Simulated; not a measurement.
# Cd2Sb4Se6Br4Bi4Mg4Ba2, r2SCAN: a self-consistent calculation at fixed positions

Program: an electronic-structure code (development build), plane waves with its own PAW datasets. The cell is a stack of two films. It was generated, and needn't be a real material.

## Input

Lengths are in Å, energies in eV and positions fractional. Keys for the starting density, mixing and convergence are left out.

```yaml
crystal:
  lattice:
    - [4.454902, -0.091347, -0.044729]
    - [-2.430312, 9.90185, -0.087461]
    - [-0.186732, -0.206454, 18.651497]
  atoms:
    - { symbol: Cd, position: [0.483063, 0.072922, 0.315556] }
    - { symbol: Cd, position: [0.817239, 0.712089, 0.361048] }
    - { symbol: Sb, position: [0.155335, 0.333097, 0.173888] }
    - { symbol: Sb, position: [0.18079, 0.462106, 0.495956] }
    - { symbol: Sb, position: [0.710167, 0.483836, 0.010955] }
    - { symbol: Sb, position: [0.371435, 0.783192, 0.116028] }
    - { symbol: Se, position: [0.584885, 0.240381, 0.541686] }
    - { symbol: Se, position: [0.715288, 0.539861, 0.130627] }
    - { symbol: Se, position: [0.126124, 0.300242, 0.055701] }
    - { symbol: Se, position: [0.952917, 0.936418, 0.069191] }
    - { symbol: Se, position: [0.588557, 0.148662, 0.178273] }
    - { symbol: Se, position: [0.844856, 0.651037, 0.499545] }
    - { symbol: Br, position: [0.435448, 0.933124, 0.419009] }
    - { symbol: Br, position: [0.919837, 0.897836, 0.263248] }
    - { symbol: Br, position: [0.101904, 0.214924, 0.373715] }
    - { symbol: Br, position: [0.300317, 0.582123, 0.312717] }
    - { symbol: Bi, position: [0.226591, 0.052518, 0.758635] }
    - { symbol: Bi, position: [0.631135, 0.840715, 0.96263] }
    - { symbol: Bi, position: [0.477105, 0.547387, 0.707401] }
    - { symbol: Bi, position: [0.88045, 0.34381, 0.919217] }
    - { symbol: Mg, position: [0.985707, 0.536735, 0.6162] }
    - { symbol: Mg, position: [0.338784, 0.335955, 0.835366] }
    - { symbol: Mg, position: [0.297076, 0.284155, 0.647907] }
    - { symbol: Mg, position: [0.749165, 0.070099, 0.845363] }
    - { symbol: Ba, position: [0.651269, 0.902331, 0.626576] }
    - { symbol: Ba, position: [0.026394, 0.693511, 0.844221] }
kpoints:
  mp_grid: { grid: [4, 2, 1], shift: [0.0, 0.5, 0.0] }
magnetization:
  spin_polarized: false
scf:
  occupations: { method: fermi_dirac }
  lower_state_search: "off"
hamiltonian:
  pseudopotentials: { kind: paw }
  xc: r2scan
basis:
  ecutwfc: 500
```

## Result

- Free energy: -155858.6079 eV per cell, -5994.5618 eV per atom (its zero depends on the PAW datasets)
- Energy extrapolated to zero smearing: -155858.5079 eV per cell
- Valence electrons: 344
- k-points at the start of the run: 4
- Spin: not polarised

Electrons near each atom are the smooth valence density's integral over a sphere (radii in Å: Cd 1.40, Sb 1.40, Se 1.40, Br 1.40, Bi 1.40, Mg 1.40, Ba 1.40). The spheres may overlap, only waves up to 11 Å⁻¹ are summed, and the values aren't ionic charges.

| Atom | Electrons |
|---|---|
| Cd 1 | 18.70 |
| Cd 2 | 18.64 |
| Sb 3 | 13.14 |
| Sb 4 | 12.93 |
| Sb 5 | 13.33 |
| Sb 6 | 12.78 |
| Se 7 | 14.92 |
| Se 8 | 15.17 |
| Se 9 | 15.34 |
| Se 10 | 15.02 |
| Se 11 | 14.91 |
| Se 12 | 15.04 |
| Br 13 | 6.19 |
| Br 14 | 6.14 |
| Br 15 | 6.09 |
| Br 16 | 6.13 |
| Bi 17 | 13.06 |
| Bi 18 | 13.00 |
| Bi 19 | 13.08 |
| Bi 20 | 13.23 |
| Mg 21 | 9.07 |
| Mg 22 | 8.91 |
| Mg 23 | 8.86 |
| Mg 24 | 8.89 |
| Ba 25 | 7.28 |
| Ba 26 | 7.35 |

Long-wave Fourier components of the smooth valence density, as its integral over the cell times exp(-iG·r), in electrons:

| h k l | d, Å | Re | Im |
|---|---|---|---|
| 0 0 1 | 18.645 | 18.9 | -27.4 |
| 0 1 0 | 9.848 | -20.6 | -16.3 |
| 0 0 2 | 9.322 | 17.9 | -21.9 |
| 0 1 -1 | 8.791 | -1.70 | 4.38 |
| 0 1 1 | 8.627 | 20.0 | -27.3 |
| 0 1 -2 | 6.849 | -20.3 | -13.3 |
| 0 1 2 | 6.694 | -52.7 | 35.3 |
| 0 0 3 | 6.215 | -4.97 | -21.2 |
| 0 1 -3 | 5.311 | -9.96 | 26.8 |
| 0 1 3 | 5.202 | 39.8 | 22.7 |
| 0 2 0 | 4.924 | 0.37 | -2.83 |
| 0 2 -1 | 4.788 | 12.4 | 35.6 |
| 0 2 1 | 4.734 | -7.42 | 65.5 |
| 0 0 4 | 4.661 | -25.5 | -28.3 |

This state isn't known to be the ground state.
